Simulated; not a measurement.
# Lu7Au2Pd2, PBE: a self-consistent calculation at fixed positions

Program: an electronic-structure code (development build), plane waves with its own PAW datasets. The cell is disordered. It was generated, and needn't be a real material.

## Input

Lengths are in Å, energies in eV and positions fractional. Keys for the starting density, mixing and convergence are left out.

```yaml
crystal:
  lattice:
    - [6.186835, 0.289881, -0.305958]
    - [0.100149, 6.533679, 1.097254]
    - [0.307734, 0.40518, 6.734206]
  atoms:
    - { symbol: Lu, position: [0.275248, 0.447639, 0.025239] }
    - { symbol: Au, position: [0.613129, 0.167684, 0.170076] }
    - { symbol: Lu, position: [0.002892, 0.868674, 0.590124] }
    - { symbol: Lu, position: [0.340868, 0.855182, 0.161757] }
    - { symbol: Pd, position: [0.992987, 0.202238, 0.278171] }
    - { symbol: Pd, position: [0.358759, 0.120611, 0.437849] }
    - { symbol: Lu, position: [0.90234, 0.996605, 0.967849] }
    - { symbol: Lu, position: [0.785246, 0.545149, 0.043618] }
    - { symbol: Lu, position: [0.484644, 0.798851, 0.732239] }
    - { symbol: Lu, position: [0.205773, 0.486043, 0.500994] }
    - { symbol: Au, position: [0.696835, 0.676994, 0.404275] }
kpoints:
  mp_grid: { grid: [3, 3, 3], shift: [0.0, 0.0, 0.0] }
magnetization:
  spin_polarized: false
scf:
  occupations: { method: fermi_dirac }
  lower_state_search: "off"
hamiltonian:
  pseudopotentials: { kind: paw }
  xc: pbe
basis:
  ecutwfc: 420
```

## Result

- Free energy: -143370.1193 eV per cell, -13033.6472 eV per atom (its zero depends on the PAW datasets)
- Energy extrapolated to zero smearing: -143369.9614 eV per cell
- Valence electrons: 249
- k-points at the start of the run: 14
- Spin: not polarised

Electrons near each atom are the smooth valence density's integral over a sphere (radii in Å: Lu 1.40, Au 1.40, Pd 1.40). The spheres may overlap, only waves up to 11 Å⁻¹ are summed, and the values aren't ionic charges.

| Atom | Electrons |
|---|---|
| Lu 1 | 23.03 |
| Au 2 | 18.29 |
| Lu 3 | 23.07 |
| Lu 4 | 23.07 |
| Pd 5 | 17.63 |
| Pd 6 | 17.66 |
| Lu 7 | 23.00 |
| Lu 8 | 23.08 |
| Lu 9 | 23.08 |
| Lu 10 | 22.91 |
| Au 11 | 17.93 |

Long-wave Fourier components of the smooth valence density, as its integral over the cell times exp(-iG·r), in electrons:

| h k l | d, Å | Re | Im |
|---|---|---|---|
| 0 0 1 | 6.580 | 10.3 | -36.5 |
| 0 1 0 | 6.446 | 10.5 | 27.4 |
| 1 0 0 | 6.192 | 1.46 | -15.3 |
| 0 1 1 | 5.232 | -41.9 | -7.08 |
| 1 1 0 | 4.593 | -4.72 | -2.67 |
| 1 0 -1 | 4.539 | -4.93 | 20.7 |
| 1 0 1 | 4.480 | -4.04 | 30.2 |
| 1 -1 0 | 4.348 | 14.6 | 23.2 |
| 0 1 -1 | 4.160 | 29.0 | -14.7 |
| 1 1 1 | 4.064 | 8.64 | 3.06 |
| 1 -1 -1 | 3.931 | 3.40 | -8.41 |
| 1 1 -1 | 3.525 | 37.1 | -12.2 |
| 1 -1 1 | 3.385 | -21.5 | 24.2 |
| 0 0 2 | 3.290 | 44.2 | -30.5 |

This state isn't known to be the ground state.
